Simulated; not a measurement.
# SrCd2Sb2, PBE: a self-consistent calculation at fixed positions

Program: an electronic-structure code (development build), plane waves with its own PAW datasets. The cell is a crystal's, with a point defect. It was generated, and needn't be a real material.

## Input

Lengths are in Å, energies in eV and positions fractional. Keys for the starting density, mixing and convergence are left out.

```yaml
crystal:
  lattice:
    - [2.348829, 4.016039, 0.056572]
    - [-2.26206, 3.965943, 0.033415]
    - [0.038465, 0.0863, 7.994971]
  atoms:
    - { symbol: Sr, position: [0.997462, 0.012478, 0.998573] }
    - { symbol: Cd, position: [0.337016, 0.331283, 0.629404] }
    - { symbol: Sb, position: [0.676961, 0.648472, 0.370296] }
    - { symbol: Cd, position: [0.32813, 0.350951, 0.245447] }
    - { symbol: Sb, position: [0.674739, 0.659776, 0.752433] }
kpoints:
  mp_grid: { grid: [5, 5, 3], shift: [0.0, 0.5, 0.0] }
magnetization:
  spin_polarized: false
scf:
  occupations: { method: fermi_dirac }
  lower_state_search: "off"
hamiltonian:
  pseudopotentials: { kind: paw }
  xc: pbe
basis:
  ecutwfc: 420
```

## Result

- Free energy: -33023.2462 eV per cell, -6604.6492 eV per atom (its zero depends on the PAW datasets)
- Energy extrapolated to zero smearing: -33023.2209 eV per cell
- Valence electrons: 80
- k-points at the start of the run: 38
- Spin: not polarised

Electrons near each atom are the smooth valence density's integral over a sphere (radii in Å: Sr 1.40, Cd 1.40, Sb 1.40). The spheres may overlap, only waves up to 11 Å⁻¹ are summed, and the values aren't ionic charges.

| Atom | Electrons |
|---|---|
| Sr 1 | 8.03 |
| Cd 2 | 18.73 |
| Sb 3 | 13.09 |
| Cd 4 | 18.87 |
| Sb 5 | 13.22 |

Long-wave Fourier components of the smooth valence density, as its integral over the cell times exp(-iG·r), in electrons:

| h k l | d, Å | Re | Im |
|---|---|---|---|
| 0 0 1 | 7.993 | -12.8 | -1.32 |
| 1 0 0 | 4.029 | -19.4 | -7.83 |
| 0 0 2 | 3.997 | -22.0 | -5.30 |
| 1 1 0 | 3.990 | -18.9 | 8.50 |
| 0 1 0 | 3.955 | -23.2 | -8.99 |
| 1 0 1 | 3.626 | 7.30 | 2.48 |
| 1 1 1 | 3.601 | 19.8 | -3.46 |
| 1 0 -1 | 3.571 | 19.9 | 2.27 |
| 0 1 1 | 3.549 | 8.94 | 5.24 |
| 0 1 -1 | 3.541 | 19.3 | 0.18 |
| 1 1 -1 | 3.539 | 7.08 | -2.22 |
| 1 0 2 | 2.865 | -4.70 | 7.40 |
| 1 1 2 | 2.855 | 34.6 | -2.03 |
| 0 1 2 | 2.815 | -1.74 | 4.82 |

This state isn't known to be the ground state.
